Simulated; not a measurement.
# O8V2Yb2, PBE: a self-consistent calculation at fixed positions

Program: an electronic-structure code (development build), plane waves with its own PAW datasets. The cell matches entry 1527818 of the Crystallography Open Database, at 1.000 times its volume per atom.

## Input

Lengths are in Å, energies in eV and positions fractional. Keys for the starting density, mixing and convergence are left out.

```yaml
crystal:
  lattice:
    - [-3.52, 3.52, 3.115]
    - [3.52, -3.52, 3.115]
    - [3.52, 3.52, -3.115]
  atoms:
    - { symbol: O, position: [0.54, 0.35, 0.19] }
    - { symbol: O, position: [0.1, 0.41, 0.31] }
    - { symbol: O, position: [0.16, 0.35, 0.81] }
    - { symbol: O, position: [0.1, 0.79, 0.69] }
    - { symbol: O, position: [0.21, 0.9, 0.31] }
    - { symbol: O, position: [0.65, 0.46, 0.81] }
    - { symbol: O, position: [0.59, 0.9, 0.69] }
    - { symbol: O, position: [0.65, 0.84, 0.19] }
    - { symbol: V, position: [0.5, 0.5, 0.0] }
    - { symbol: V, position: [0.25, 0.75, 0.5] }
    - { symbol: Yb, position: [0.0, 0.0, 0.0] }
    - { symbol: Yb, position: [0.75, 0.25, 0.5] }
kpoints:
  mp_grid: { grid: [4, 4, 4], shift: [0.0, 0.0, 0.0] }
magnetization:
  spin_polarized: false
scf:
  occupations: { method: fermi_dirac, width: 0.0164 }
  lower_state_search: "off"
hamiltonian:
  pseudopotentials: { kind: paw }
  xc: pbe
basis:
  ecutwfc: 420
```

## Result

- Free energy: -37965.2884 eV per cell, -3163.7740 eV per atom (its zero depends on the PAW datasets)
- Energy extrapolated to zero smearing: -37965.2649 eV per cell
- Valence electrons: 122
- k-points at the start of the run: 13
- Spin: not polarised

Electrons near each atom are the smooth valence density's integral over a sphere (radii in Å: O 0.95, V 1.40, Yb 1.40). The spheres may overlap, only waves up to 11 Å⁻¹ are summed, and the values aren't ionic charges.

| Atom | Electrons |
|---|---|
| O 1 | 5.80 |
| O 2 | 5.80 |
| O 3 | 5.80 |
| O 4 | 5.80 |
| O 5 | 5.80 |
| O 6 | 5.80 |
| O 7 | 5.80 |
| O 8 | 5.80 |
| V 9 | 16.14 |
| V 10 | 16.14 |
| Yb 11 | 21.97 |
| Yb 12 | 21.97 |

Long-wave Fourier components of the smooth valence density, as its integral over the cell times exp(-iG·r), in electrons:

| h k l | d, Å | Re | Im |
|---|---|---|---|
| 0 1 0 | 4.665 | 6.29 | -6.29 |
| 0 1 -1 | 4.665 | 6.29 | 6.29 |
| 1 0 0 | 4.665 | 6.29 | 6.29 |
| 1 0 -1 | 4.665 | 6.29 | -6.29 |
| 1 -1 -1 | 3.520 | 58.8 | 0.00 |
| 1 -1 1 | 3.520 | 58.8 | 0.00 |
| 2 -1 0 | 2.810 | 2.05 | -2.05 |
| 2 -1 -1 | 2.810 | 2.05 | 2.05 |
| 0 1 1 | 2.810 | 2.05 | 2.05 |
| 0 1 -2 | 2.810 | 2.05 | -2.05 |
| 1 0 1 | 2.810 | 2.05 | -2.05 |
| 1 0 -2 | 2.810 | 2.05 | 2.05 |
| 1 -2 0 | 2.810 | 2.05 | -2.05 |
| 1 -2 1 | 2.810 | 2.05 | 2.05 |

This state isn't known to be the ground state.
